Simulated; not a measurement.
# AsSbHg4, PBE: a self-consistent calculation at fixed positions

Program: an electronic-structure code (development build), plane waves with its own PAW datasets. The cell is a crystal's, with a point defect. It was generated, and needn't be a real material.

## Input

Lengths are in Å, energies in eV and positions fractional. Keys for the starting density, mixing and convergence are left out.

```yaml
crystal:
  lattice:
    - [2.41082, 4.288985, -0.04998]
    - [-2.406768, 4.286645, -0.013765]
    - [-0.053176, -0.05404, 7.204299]
  atoms:
    - { symbol: As, position: [0.984976, 0.024355, 0.023325] }
    - { symbol: Sb, position: [0.977628, 0.990077, 0.51749] }
    - { symbol: Hg, position: [0.335548, 0.293156, 0.222376] }
    - { symbol: Hg, position: [0.348955, 0.310054, 0.776049] }
    - { symbol: Hg, position: [0.662453, 0.684314, 0.228688] }
    - { symbol: Hg, position: [0.645299, 0.639773, 0.7094] }
kpoints:
  mp_grid: { grid: [4, 4, 3], shift: [0.0, 0.0, 0.5] }
magnetization:
  spin_polarized: false
scf:
  occupations: { method: fermi_dirac }
  lower_state_search: "off"
hamiltonian:
  pseudopotentials: { kind: paw }
  xc: pbe
basis:
  ecutwfc: 420
```

## Result

- Free energy: -66592.0632 eV per cell, -11098.6772 eV per atom (its zero depends on the PAW datasets)
- Energy extrapolated to zero smearing: -66591.9994 eV per cell
- Valence electrons: 110
- k-points at the start of the run: 26
- Spin: not polarised

Electrons near each atom are the smooth valence density's integral over a sphere (radii in Å: As 1.40, Sb 1.40, Hg 1.40). The spheres may overlap, only waves up to 11 Å⁻¹ are summed, and the values aren't ionic charges.

| Atom | Electrons |
|---|---|
| As 1 | 13.64 |
| Sb 2 | 12.88 |
| Hg 3 | 18.62 |
| Hg 4 | 18.56 |
| Hg 5 | 18.61 |
| Hg 6 | 18.59 |

Long-wave Fourier components of the smooth valence density, as its integral over the cell times exp(-iG·r), in electrons:

| h k l | d, Å | Re | Im |
|---|---|---|---|
| 0 0 1 | 7.203 | 4.29 | -0.94 |
| 1 1 0 | 4.287 | -8.65 | -2.08 |
| 1 0 0 | 4.201 | -11.7 | 2.23 |
| 0 1 0 | 4.198 | -3.13 | -4.34 |
| 1 1 -1 | 3.709 | -2.04 | -3.66 |
| 1 0 -1 | 3.662 | -0.92 | -3.05 |
| 1 1 1 | 3.660 | -2.25 | 9.70 |
| 0 1 1 | 3.636 | 2.44 | -13.0 |
| 0 1 -1 | 3.618 | -0.69 | -2.80 |
| 0 0 2 | 3.602 | -32.5 | -16.4 |
| 1 0 1 | 3.597 | 0.13 | -8.16 |
| 1 1 -2 | 2.778 | 47.3 | 3.80 |
| 1 0 -2 | 2.762 | 33.7 | 2.30 |
| 0 1 2 | 2.741 | 41.0 | 1.84 |

This state isn't known to be the ground state.
